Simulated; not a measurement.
# Sm3Pd3Hg3, PBE: a self-consistent calculation at fixed positions

Program: an electronic-structure code (development build), plane waves with its own PAW datasets. The cell is strained, with displaced atoms. It was generated, and needn't be a real material.

## Input

Lengths are in Å, energies in eV and positions fractional. Keys for the starting density, mixing and convergence are left out.

```yaml
crystal:
  lattice:
    - [3.877498, 6.416258, 0.056537]
    - [-3.922203, 6.442069, -0.185344]
    - [0.120925, -0.037179, 3.762074]
  atoms:
    - { symbol: Sm, position: [0.613281, 0.392271, 0.491972] }
    - { symbol: Sm, position: [0.406425, 0.994744, 0.456967] }
    - { symbol: Sm, position: [0.986831, 0.590869, 0.547387] }
    - { symbol: Pd, position: [0.010194, 0.008999, 0.514473] }
    - { symbol: Pd, position: [0.342185, 0.337723, 0.022363] }
    - { symbol: Pd, position: [0.661062, 0.64584, 0.028704] }
    - { symbol: Hg, position: [0.251656, 0.749609, 0.023617] }
    - { symbol: Hg, position: [0.736615, 0.994987, 0.025796] }
    - { symbol: Hg, position: [0.007261, 0.262386, 0.993974] }
kpoints:
  mp_grid: { grid: [3, 3, 5], shift: [0.0, 0.5, 0.0] }
magnetization:
  spin_polarized: false
scf:
  occupations: { method: fermi_dirac }
  lower_state_search: "off"
hamiltonian:
  pseudopotentials: { kind: paw }
  xc: pbe
basis:
  ecutwfc: 420
```

## Result

- Free energy: -87084.1910 eV per cell, -9676.0212 eV per atom (its zero depends on the PAW datasets)
- Energy extrapolated to zero smearing: -87082.9930 eV per cell
- Valence electrons: 162
- k-points at the start of the run: 23
- Spin: not polarised

Electrons near each atom are the smooth valence density's integral over a sphere (radii in Å: Sm 1.40, Pd 1.40, Hg 1.40). The spheres may overlap, only waves up to 11 Å⁻¹ are summed, and the values aren't ionic charges.

| Atom | Electrons |
|---|---|
| Sm 1 | 13.80 |
| Sm 2 | 13.78 |
| Sm 3 | 13.75 |
| Pd 4 | 17.47 |
| Pd 5 | 17.36 |
| Pd 6 | 17.45 |
| Hg 7 | 18.75 |
| Hg 8 | 18.73 |
| Hg 9 | 18.82 |

Long-wave Fourier components of the smooth valence density, as its integral over the cell times exp(-iG·r), in electrons:

| h k l | d, Å | Re | Im |
|---|---|---|---|
| 0 1 0 | 6.678 | 5.79 | -2.01 |
| 1 0 0 | 6.644 | 6.81 | 0.74 |
| 1 1 0 | 6.428 | 7.63 | -4.63 |
| 1 -1 0 | 3.894 | 9.43 | 5.50 |
| 1 2 0 | 3.764 | 11.8 | 10.4 |
| 0 0 1 | 3.756 | 26.2 | -7.36 |
| 2 1 0 | 3.745 | 9.33 | -12.6 |
| 0 1 -1 | 3.367 | -9.74 | 4.32 |
| 0 2 0 | 3.339 | 5.73 | 1.84 |
| 1 0 1 | 3.333 | -8.56 | 7.61 |
| 2 0 0 | 3.322 | 2.98 | -3.69 |
| 1 1 -1 | 3.271 | -5.42 | 2.31 |
| 1 1 1 | 3.216 | -6.38 | 2.30 |
| 2 2 0 | 3.214 | -0.23 | -3.95 |

This state isn't known to be the ground state.
